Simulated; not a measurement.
# Cl8Os2, PBE +U: a self-consistent calculation at fixed positions

Program: an electronic-structure code (development build), plane waves with its own PAW datasets. The cell matches entry 4343760 of the Crystallography Open Database, at 1.015 times its volume per atom.

## Input

Lengths are in Å, energies in eV and positions fractional. Keys for the starting density, mixing and convergence are left out.

```yaml
crystal:
  lattice:
    - [3.98454282, 4.18404635, -3.57799784]
    - [3.98454282, -4.18404635, 0.0]
    - [3.98454282, 4.18404635, 3.57799784]
  atoms:
    - { symbol: Cl, position: [0.3447, 0.8106, 0.8447] }
    - { symbol: Cl, position: [0.8447, 0.8106, 0.3447] }
    - { symbol: Cl, position: [0.1553, 0.1894, 0.6553] }
    - { symbol: Cl, position: [0.6553, 0.1894, 0.1553] }
    - { symbol: Os, position: [0.0, 0.0, 0.0] }
    - { symbol: Os, position: [0.5, 0.0, 0.5] }
    - { symbol: Cl, position: [0.1426, 0.2852, 0.1426] }
    - { symbol: Cl, position: [0.6426, 0.2852, 0.6426] }
    - { symbol: Cl, position: [0.3574, 0.7148, 0.3574] }
    - { symbol: Cl, position: [0.8574, 0.7148, 0.8574] }
kpoints:
  mp_grid: { grid: [3, 3, 3], shift: [0.5, 0.0, 0.5] }
magnetization:
  spin_polarized: true
scf:
  occupations: { method: fermi_dirac }
hamiltonian:
  pseudopotentials: { kind: paw }
  xc: pbe
  hubbard:
    projectors: all-electron-ortho-atomic
    sites: [{ species: Os, l: d, u_eff: 3.07 }]
basis:
  ecutwfc: 420
```

## Result

- Free energy: -31404.2095 eV per cell, -3140.4210 eV per atom (its zero depends on the PAW datasets)
- Energy extrapolated to zero smearing: -31404.2089 eV per cell
- Valence electrons: 88
- k-points at the start of the run: 14 (the crystal's symmetry wasn't imposed)
- Spin: collinear
- Total spin moment of the cell: about 0.0 μB

Electrons near each atom are the smooth valence density's integral over a sphere (radii in Å: Cl 1.28, Os 1.40). The spheres may overlap, only waves up to 11 Å⁻¹ are summed, and the values aren't ionic charges. The spin moments are the program's own, from other spheres that don't overlap.

| Atom | Electrons | Spin moment, μB |
|---|---|---|
| Cl 1 | 6.27 | 0.00 |
| Cl 2 | 6.27 | 0.00 |
| Cl 3 | 6.27 | 0.00 |
| Cl 4 | 6.27 | 0.00 |
| Os 5 | 14.85 | -1.10 |
| Os 6 | 14.85 | 1.10 |
| Cl 7 | 6.24 | -0.14 |
| Cl 8 | 6.24 | 0.14 |
| Cl 9 | 6.24 | 0.14 |
| Cl 10 | 6.24 | -0.14 |

Long-wave Fourier components of the smooth valence density, as its integral over the cell times exp(-iG·r), in electrons:

| h k l | d, Å | Re | Im |
|---|---|---|---|
| 0 1 0 | 5.771 | 30.1 | 0.00 |
| 1 0 1 | 5.771 | 30.1 | 0.00 |
| 1 -1 1 | 4.184 | 28.6 | 0.00 |
| 1 1 1 | 3.985 | 23.6 | 0.00 |
| 1 0 -1 | 3.578 | 20.7 | 0.00 |
| 0 0 2 | 3.041 | 9.86 | 0.00 |
| 1 1 -1 | 3.041 | 9.86 | 0.00 |
| 1 -1 -1 | 3.041 | 9.86 | 0.00 |
| 2 0 0 | 3.041 | 9.86 | 0.00 |
| 0 2 0 | 2.885 | -3.97 | 0.00 |
| 2 0 2 | 2.885 | -3.97 | 0.00 |
| 0 1 -2 | 2.719 | 36.5 | 0.00 |
| 2 -1 0 | 2.719 | 36.5 | 0.00 |
| 0 1 2 | 2.662 | -6.17 | 0.00 |

This state isn't known to be the ground state.
